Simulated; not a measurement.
# Si2Cu2Er, a composed functional: a self-consistent calculation at fixed positions

Program: an electronic-structure code (development build), plane waves with its own PAW datasets. The cell is a known structure type with other elements put in, at an estimated volume. It was generated, and needn't be a real material.

## Input

Lengths are in Å, energies in eV and positions fractional. Keys for the starting density, mixing and convergence are left out.

```yaml
crystal:
  lattice:
    - [4.09383866, 0.0, 0.0]
    - [-2.04691933, 3.5453715, 0.0]
    - [0.0, 0.0, 6.4223006]
  atoms:
    - { symbol: Si, position: [0.3333, 0.6667, 0.2599], spin: 0.0 }
    - { symbol: Si, position: [0.6667, 0.3333, 0.7401], spin: 0.0 }
    - { symbol: Cu, position: [0.3333, 0.6667, 0.6444], spin: 1.0 }
    - { symbol: Cu, position: [0.6667, 0.3333, 0.3556], spin: 1.0 }
    - { symbol: Er, position: [0.0, 0.0, 0.0], spin: 3.0 }
kpoints:
  mp_grid: { grid: [5, 5, 3], shift: [0, 0, 0] }
magnetization:
  spin_polarized: true
scf:
  occupations: { method: gaussian, width: 0.0374 }
hamiltonian:
  pseudopotentials: { kind: paw }
  xc:
    exchange: pbe
    correlation: pbe
    exx: { coeff: 0.156, omega: 0.138 }
basis:
  ecutwfc: 420
```

## Result

- Free energy: -26609.0463 eV per cell, -5321.8093 eV per atom (its zero depends on the PAW datasets)
- Energy extrapolated to zero smearing: -26609.0457 eV per cell
- Valence electrons: 68
- k-points at the start of the run: 24
- Spin: collinear
- Total spin moment of the cell: about 3.5 μB

Electrons near each atom are the smooth valence density's integral over a sphere (radii in Å: Si 1.40, Cu 1.40, Er 1.40). The spheres may overlap, only waves up to 11 Å⁻¹ are summed, and the values aren't ionic charges. The spin moments are the program's own, from other spheres that don't overlap.

| Atom | Electrons | Spin moment, μB |
|---|---|---|
| Si 1 | 3.33 | 0.06 |
| Si 2 | 3.33 | 0.06 |
| Cu 3 | 18.60 | 0.05 |
| Cu 4 | 18.60 | 0.05 |
| Er 5 | 19.83 | 3.07 |

Long-wave Fourier components of the smooth valence density, as its integral over the cell times exp(-iG·r), in electrons:

| h k l | d, Å | Re | Im |
|---|---|---|---|
| 0 0 1 | 6.422 | -2.72 | 0.00 |
| 0 1 0 | 3.545 | -1.33 | 0.00 |
| 1 0 0 | 3.545 | -1.33 | 0.00 |
| 1 -1 0 | 3.545 | -1.35 | 0.00 |
| 0 0 2 | 3.211 | 5.20 | 0.00 |
| 0 1 1 | 3.104 | 5.54 | 0.00 |
| 0 1 -1 | 3.104 | 41.9 | 0.00 |
| 1 0 1 | 3.104 | 41.9 | 0.00 |
| 1 0 -1 | 3.104 | 5.54 | 0.00 |
| 1 -1 1 | 3.104 | 5.55 | 0.00 |
| 1 -1 -1 | 3.104 | 41.9 | 0.00 |
| 0 1 2 | 2.380 | 37.1 | 0.00 |
| 0 1 -2 | 2.380 | -6.00 | 0.00 |
| 1 0 2 | 2.380 | -6.00 | 0.00 |

This state isn't known to be the ground state. An open f shell has many self-consistent states, and a run often ends in a higher one.
